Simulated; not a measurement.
# K2OsCl6, r2SCAN: a self-consistent calculation at fixed positions

Program: an electronic-structure code (development build), plane waves with its own PAW datasets. The cell is a known structure type with other elements put in, then strained and with its atoms displaced. It was generated, and needn't be a real material.

## Input

Lengths are in Å, energies in eV and positions fractional. Keys for the starting density, mixing and convergence are left out.

```yaml
crystal:
  lattice:
    - [0.024428, 4.958474, 4.915288]
    - [5.060785, -0.037605, 4.977321]
    - [5.066127, 5.025849, -0.042947]
  atoms:
    - { symbol: K, position: [0.267324, 0.242225, 0.244549] }
    - { symbol: K, position: [0.73674, 0.812835, 0.735604] }
    - { symbol: Os, position: [0.015058, 0.984516, 0.015248] }
    - { symbol: Cl, position: [0.768428, 0.247137, 0.250447] }
    - { symbol: Cl, position: [0.281493, 0.782569, 0.242897] }
    - { symbol: Cl, position: [0.209633, 0.776891, 0.70224] }
    - { symbol: Cl, position: [0.814167, 0.227877, 0.758346] }
    - { symbol: Cl, position: [0.249858, 0.229649, 0.736737] }
    - { symbol: Cl, position: [0.804471, 0.774456, 0.215327] }
kpoints:
  mp_grid: { grid: [3, 3, 3], shift: [0.0, 0.5, 0.0] }
magnetization:
  spin_polarized: false
scf:
  occupations: { method: fermi_dirac }
  lower_state_search: "off"
hamiltonian:
  pseudopotentials: { kind: paw }
  xc: r2scan
basis:
  ecutwfc: 500
```

## Result

- Free energy: -20994.3364 eV per cell, -2332.7040 eV per atom (its zero depends on the PAW datasets)
- Energy extrapolated to zero smearing: -20994.1871 eV per cell
- Valence electrons: 76
- k-points at the start of the run: 14
- Spin: not polarised

Electrons near each atom are the smooth valence density's integral over a sphere (radii in Å: K 1.40, Os 1.40, Cl 1.28). The spheres may overlap, only waves up to 11 Å⁻¹ are summed, and the values aren't ionic charges.

| Atom | Electrons |
|---|---|
| K 1 | 7.78 |
| K 2 | 7.79 |
| Os 3 | 14.81 |
| Cl 4 | 6.17 |
| Cl 5 | 6.19 |
| Cl 6 | 6.16 |
| Cl 7 | 6.28 |
| Cl 8 | 6.24 |
| Cl 9 | 6.43 |

Long-wave Fourier components of the smooth valence density, as the integral over the cell of the density times exp(-iG·r), in electrons:

| h k l | d, Å | Re | Im |
|---|---|---|---|
| 0 0 1 | 5.829 | 12.5 | -1.30 |
| 0 1 0 | 5.821 | 21.3 | 0.51 |
| 1 1 1 | 5.762 | 11.6 | -1.56 |
| 1 0 0 | 5.725 | 17.1 | -1.92 |
| 0 1 1 | 5.051 | 9.82 | 1.81 |
| 1 0 1 | 5.010 | 9.37 | 2.24 |
| 1 1 0 | 4.967 | 10.3 | 0.81 |
| 1 1 2 | 3.568 | 14.2 | -1.14 |
| 0 1 -1 | 3.565 | 12.4 | -0.80 |
| 1 2 1 | 3.549 | 12.2 | -6.38 |
| 1 -1 0 | 3.546 | 13.2 | -0.57 |
| 1 0 -1 | 3.535 | 13.4 | 0.03 |
| 2 1 1 | 3.491 | 14.4 | 4.76 |
| 0 1 2 | 3.047 | 8.31 | -0.45 |

This state isn't known to be the ground state.
